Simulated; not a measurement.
# CmO2, r2SCAN: a self-consistent calculation at fixed positions

Program: an electronic-structure code (development build), plane waves with its own PAW datasets. The cell is a known structure type with other elements put in, at an estimated volume. It was generated, and needn't be a real material.

## Input

Lengths are in Å, energies in eV and positions fractional. Keys for the starting density, mixing and convergence are left out.

```yaml
crystal:
  lattice:
    - [0.0, 2.73289424, 2.73289424]
    - [2.73289424, 0.0, 2.73289424]
    - [2.73289424, 2.73289424, 0.0]
  atoms:
    - { symbol: Cm, position: [0.0, 0.0, 0.0], spin: 6.0 }
    - { symbol: O, position: [0.25, 0.25, 0.25] }
    - { symbol: O, position: [0.75, 0.75, 0.75] }
kpoints:
  mp_grid: { grid: [6, 6, 6], shift: [0.0, 0.0, 0.0] }
magnetization:
  spin_polarized: true
scf:
  occupations: { method: fermi_dirac }
hamiltonian:
  pseudopotentials: { kind: paw }
  xc: r2scan
basis:
  ecutwfc: 500
```

## Result

- Free energy: -17340.4568 eV per cell, -5780.1523 eV per atom (its zero depends on the PAW datasets)
- Energy extrapolated to zero smearing: -17340.4262 eV per cell
- Valence electrons: 30
- k-points at the start of the run: 16
- Spin: collinear
- Total spin moment of the cell: about 6.0 μB

Electrons near each atom are the smooth valence density's integral over a sphere (radii in Å: Cm 1.40, O 0.95). The spheres may overlap, only waves up to 11 Å⁻¹ are summed, and the values aren't ionic charges. The spin moments are the program's own, from other spheres that don't overlap.

| Atom | Electrons | Spin moment, μB |
|---|---|---|
| Cm 1 | 15.35 | 5.99 |
| O 2 | 5.69 | -0.21 |
| O 3 | 5.69 | -0.21 |

Long-wave Fourier components of the smooth valence density, as its integral over the cell times exp(-iG·r), in electrons:

| h k l | d, Å | Re | Im |
|---|---|---|---|
| 0 1 0 | 3.156 | 10.0 | 0.00 |
| 1 0 0 | 3.156 | 10.0 | 0.00 |
| 1 1 1 | 3.156 | 10.0 | 0.00 |
| 0 0 1 | 3.156 | 10.0 | 0.00 |
| 0 1 1 | 2.733 | 0.08 | 0.00 |
| 1 0 1 | 2.733 | 0.08 | 0.00 |
| 1 1 0 | 2.733 | 0.08 | 0.00 |
| 1 -1 0 | 1.932 | 10.8 | 0.00 |
| 1 2 1 | 1.932 | 10.8 | 0.00 |
| 2 1 1 | 1.932 | 10.8 | 0.00 |
| 0 1 -1 | 1.932 | 10.8 | 0.00 |
| 1 0 -1 | 1.932 | 10.8 | 0.00 |
| 1 1 2 | 1.932 | 10.8 | 0.00 |
| 0 2 1 | 1.648 | 3.52 | 0.00 |

This state isn't known to be the ground state. An open f shell has many self-consistent states, and a run often ends in a higher one.
